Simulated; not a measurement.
# Al2, r2SCAN: a self-consistent calculation at fixed positions

Program: an electronic-structure code (development build), plane waves with its own PAW datasets. The system is an isolated atom, molecule or cluster in a periodic box.

## Input

Lengths are in Å, energies in eV and positions fractional. Keys for the starting density, mixing and convergence are left out.

```yaml
crystal:
  lattice:
    - [12.352523, 0.0, 0.0]
    - [0.0, 12.352523, 0.0]
    - [0.0, 0.0, 12.352523]
  atoms:
    - { symbol: Al, position: [0.5, 0.5, 0.405129163], spin: 1.0 }
    - { symbol: Al, position: [0.5, 0.5, 0.594870837], spin: 1.0 }
kpoints:
  mp_grid: { grid: [1, 1, 1], shift: [0.0, 0.0, 0.0] }
magnetization:
  spin_polarized: true
scf:
  occupations: { method: fermi_dirac }
hamiltonian:
  pseudopotentials: { kind: paw }
  xc: r2scan
basis:
  ecutwfc: 500
```

## Result

- Free energy: -1075.2551 eV per cell, -537.6276 eV per atom (its zero depends on the PAW datasets)
- Energy extrapolated to zero smearing: -1075.2458 eV per cell
- Valence electrons: 6
- k-points at the start of the run: 1
- Spin: collinear
- Total spin moment of the cell: about 2.0 μB

Electrons near each atom are the smooth valence density's integral over a sphere (radii in Å: Al 1.40). The spheres may overlap, only waves up to 11 Å⁻¹ are summed, and the values aren't ionic charges. The spin moments are the program's own, from other spheres that don't overlap.

| Atom | Electrons | Spin moment, μB |
|---|---|---|
| Al 1 | 1.73 | 0.15 |
| Al 2 | 1.73 | 0.15 |

Long-wave Fourier components of the smooth valence density, as its integral over the cell times exp(-iG·r), in electrons:

| h k l | d, Å | Re | Im |
|---|---|---|---|
| 0 0 1 | 12.352 | -4.59 | 0.00 |
| 0 1 0 | 12.352 | -5.36 | 0.00 |
| 1 0 0 | 12.352 | -5.36 | 0.00 |
| 0 1 1 | 8.735 | 4.10 | 0.00 |
| 0 1 -1 | 8.735 | 4.10 | 0.00 |
| 1 0 1 | 8.735 | 4.10 | 0.00 |
| 1 0 -1 | 8.735 | 4.10 | 0.00 |
| 1 1 0 | 8.735 | 4.80 | 0.00 |
| 1 -1 0 | 8.735 | 4.80 | 0.00 |
| 1 1 1 | 7.132 | -3.67 | 0.00 |
| 1 1 -1 | 7.132 | -3.67 | 0.00 |
| 1 -1 1 | 7.132 | -3.67 | 0.00 |
| 1 -1 -1 | 7.132 | -3.67 | 0.00 |
| 0 0 2 | 6.176 | 1.78 | 0.00 |

This state isn't known to be the ground state.
